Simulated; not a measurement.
# Cl12Mo4, r2SCAN: a self-consistent calculation at fixed positions

Program: an electronic-structure code (development build), plane waves with its own PAW datasets. The cell matches entry 1538556 of the Crystallography Open Database, at 0.981 times its volume per atom.

## Input

Lengths are in Å, energies in eV and positions fractional. Keys for the starting density, mixing and convergence are left out.

```yaml
crystal:
  lattice:
    - [3.03788866, 4.87552565, 0.0]
    - [3.03788866, -4.87552565, 0.0]
    - [0.2064572, 0.0, -11.82783445]
  atoms:
    - { symbol: Cl, position: [0.982, 0.648, 0.613] }
    - { symbol: Cl, position: [0.352, 0.018, 0.887] }
    - { symbol: Cl, position: [0.018, 0.352, 0.387] }
    - { symbol: Cl, position: [0.648, 0.982, 0.113] }
    - { symbol: Mo, position: [0.025, 0.975, 0.75] }
    - { symbol: Mo, position: [0.975, 0.025, 0.25] }
    - { symbol: Cl, position: [0.687, 0.013, 0.637] }
    - { symbol: Cl, position: [0.987, 0.313, 0.863] }
    - { symbol: Cl, position: [0.313, 0.987, 0.363] }
    - { symbol: Cl, position: [0.013, 0.687, 0.137] }
    - { symbol: Mo, position: [0.309, 0.691, 0.75] }
    - { symbol: Mo, position: [0.691, 0.309, 0.25] }
    - { symbol: Cl, position: [0.347, 0.353, 0.637] }
    - { symbol: Cl, position: [0.647, 0.653, 0.863] }
    - { symbol: Cl, position: [0.653, 0.647, 0.363] }
    - { symbol: Cl, position: [0.353, 0.347, 0.137] }
kpoints:
  mp_grid: { grid: [4, 4, 2], shift: [0.0, 0.0, 0.5] }
magnetization:
  spin_polarized: false
scf:
  occupations: { method: fermi_dirac, width: 0.024 }
  lower_state_search: "off"
hamiltonian:
  pseudopotentials: { kind: paw }
  xc: r2scan
basis:
  ecutwfc: 500
```

## Result

- Free energy: -32888.7174 eV per cell, -2055.5448 eV per atom (its zero depends on the PAW datasets)
- Energy extrapolated to zero smearing: -32888.7129 eV per cell
- Valence electrons: 140
- k-points at the start of the run: 10
- Spin: not polarised

Electrons near each atom are the smooth valence density's integral over a sphere (radii in Å: Cl 1.28, Mo 1.40). The spheres may overlap, only waves up to 11 Å⁻¹ are summed, and the values aren't ionic charges.

| Atom | Electrons |
|---|---|
| Cl 1 | 6.27 |
| Cl 2 | 6.27 |
| Cl 3 | 6.27 |
| Cl 4 | 6.27 |
| Mo 5 | 12.53 |
| Mo 6 | 12.53 |
| Cl 7 | 6.27 |
| Cl 8 | 6.27 |
| Cl 9 | 6.27 |
| Cl 10 | 6.27 |
| Mo 11 | 12.53 |
| Mo 12 | 12.53 |
| Cl 13 | 6.27 |
| Cl 14 | 6.27 |
| Cl 15 | 6.27 |
| Cl 16 | 6.27 |

Long-wave Fourier components of the smooth valence density, as the integral over the cell of the density times exp(-iG·r), in electrons:

| h k l | d, Å | Re | Im |
|---|---|---|---|
| 0 0 2 | 5.914 | -50.1 | 0.00 |
| 0 1 0 | 5.156 | 11.9 | 0.00 |
| 1 0 0 | 5.156 | 11.9 | 0.00 |
| 1 -1 0 | 4.875 | 5.30 | 0.00 |
| 0 1 1 | 4.752 | -16.6 | 0.00 |
| 1 0 1 | 4.752 | 16.6 | 0.00 |
| 0 1 -1 | 4.701 | 23.2 | 0.00 |
| 1 0 -1 | 4.701 | -23.2 | 0.00 |
| 1 -1 1 | 4.508 | -10.2 | 0.00 |
| 1 -1 -1 | 4.508 | 10.2 | 0.00 |
| 0 1 2 | 3.915 | -9.29 | 0.00 |
| 1 0 2 | 3.915 | -9.29 | 0.00 |
| 0 1 -2 | 3.858 | -11.6 | 0.00 |
| 1 0 -2 | 3.858 | -11.6 | 0.00 |

This state isn't known to be the ground state.
